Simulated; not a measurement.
# Br6TeK2, r2SCAN: a self-consistent calculation at fixed positions

Program: an electronic-structure code (development build), plane waves with its own PAW datasets. The cell is strained, with displaced atoms. It was generated, and needn't be a real material.

## Input

Lengths are in Å, energies in eV and positions fractional. Keys for the starting density, mixing and convergence are left out.

```yaml
crystal:
  lattice:
    - [-0.231581, 5.350057, 5.387168]
    - [5.301533, -0.154788, 5.310376]
    - [5.252737, 5.224469, -0.105993]
  atoms:
    - { symbol: Br, position: [0.765553, 0.264539, 0.23436], spin: 0.1111 }
    - { symbol: Br, position: [0.255769, 0.761575, 0.244849], spin: 0.1111 }
    - { symbol: Br, position: [0.26781, 0.742224, 0.751353], spin: 0.1111 }
    - { symbol: Br, position: [0.761446, 0.264245, 0.737606], spin: 0.1111 }
    - { symbol: Br, position: [0.241722, 0.270545, 0.750209], spin: 0.1111 }
    - { symbol: Br, position: [0.760078, 0.768787, 0.240604], spin: 0.1111 }
    - { symbol: Te, position: [0.989905, 0.989416, 0.003308], spin: 0.1111 }
    - { symbol: K, position: [0.256675, 0.252121, 0.237675], spin: 0.1111 }
    - { symbol: K, position: [0.746683, 0.754126, 0.749639], spin: 0.1111 }
kpoints:
  mp_grid: { grid: [3, 3, 3], shift: [0.0, 0.5, 0.0] }
magnetization:
  spin_polarized: true
scf:
  occupations: { method: fermi_dirac, width: 0.0212 }
hamiltonian:
  pseudopotentials: { kind: paw }
  xc: r2scan
basis:
  ecutwfc: 500
total_charge: -1.0
```

## Result

- Free energy: -26841.7063 eV per cell, -2982.4118 eV per atom (its zero depends on the PAW datasets)
- Energy extrapolated to zero smearing: -26841.7048 eV per cell
- Valence electrons: 77
- k-points at the start of the run: 14
- Spin: collinear
- Total spin moment of the cell: about 0.9 μB

Electrons near each atom are the smooth valence density's integral over a sphere (radii in Å: Br 1.40, Te 1.40, K 1.40). The spheres may overlap, only waves up to 11 Å⁻¹ are summed, and the values aren't ionic charges. The spin moments are the program's own, from other spheres that don't overlap.

| Atom | Electrons | Spin moment, μB |
|---|---|---|
| Br 1 | 6.13 | 0.08 |
| Br 2 | 6.12 | 0.04 |
| Br 3 | 6.13 | 0.08 |
| Br 4 | 6.13 | 0.04 |
| Br 5 | 6.10 | 0.00 |
| Br 6 | 6.20 | 0.01 |
| Te 7 | 14.08 | 0.25 |
| K 8 | 7.78 | 0.00 |
| K 9 | 7.78 | 0.00 |

Long-wave Fourier components of the smooth valence density, as its integral over the cell times exp(-iG·r), in electrons:

| h k l | d, Å | Re | Im |
|---|---|---|---|
| 1 0 0 | 6.385 | 14.0 | 0.71 |
| 0 1 0 | 6.266 | 12.7 | 0.79 |
| 0 0 1 | 6.189 | 14.9 | -0.12 |
| 1 1 1 | 6.029 | 13.4 | 1.26 |
| 1 1 0 | 5.399 | 9.67 | 0.65 |
| 0 1 1 | 5.385 | 9.60 | -1.26 |
| 1 0 1 | 5.359 | 9.66 | -0.28 |
| 1 -1 0 | 3.902 | 14.8 | 1.53 |
| 1 0 -1 | 3.880 | 14.8 | 0.96 |
| 0 1 -1 | 3.817 | 14.8 | 2.09 |
| 2 1 1 | 3.791 | 14.6 | 2.34 |
| 1 2 1 | 3.749 | 14.6 | 3.16 |
| 1 1 2 | 3.703 | 14.4 | 1.49 |
| 1 -1 -1 | 3.324 | 11.9 | 0.17 |

This state isn't known to be the ground state.
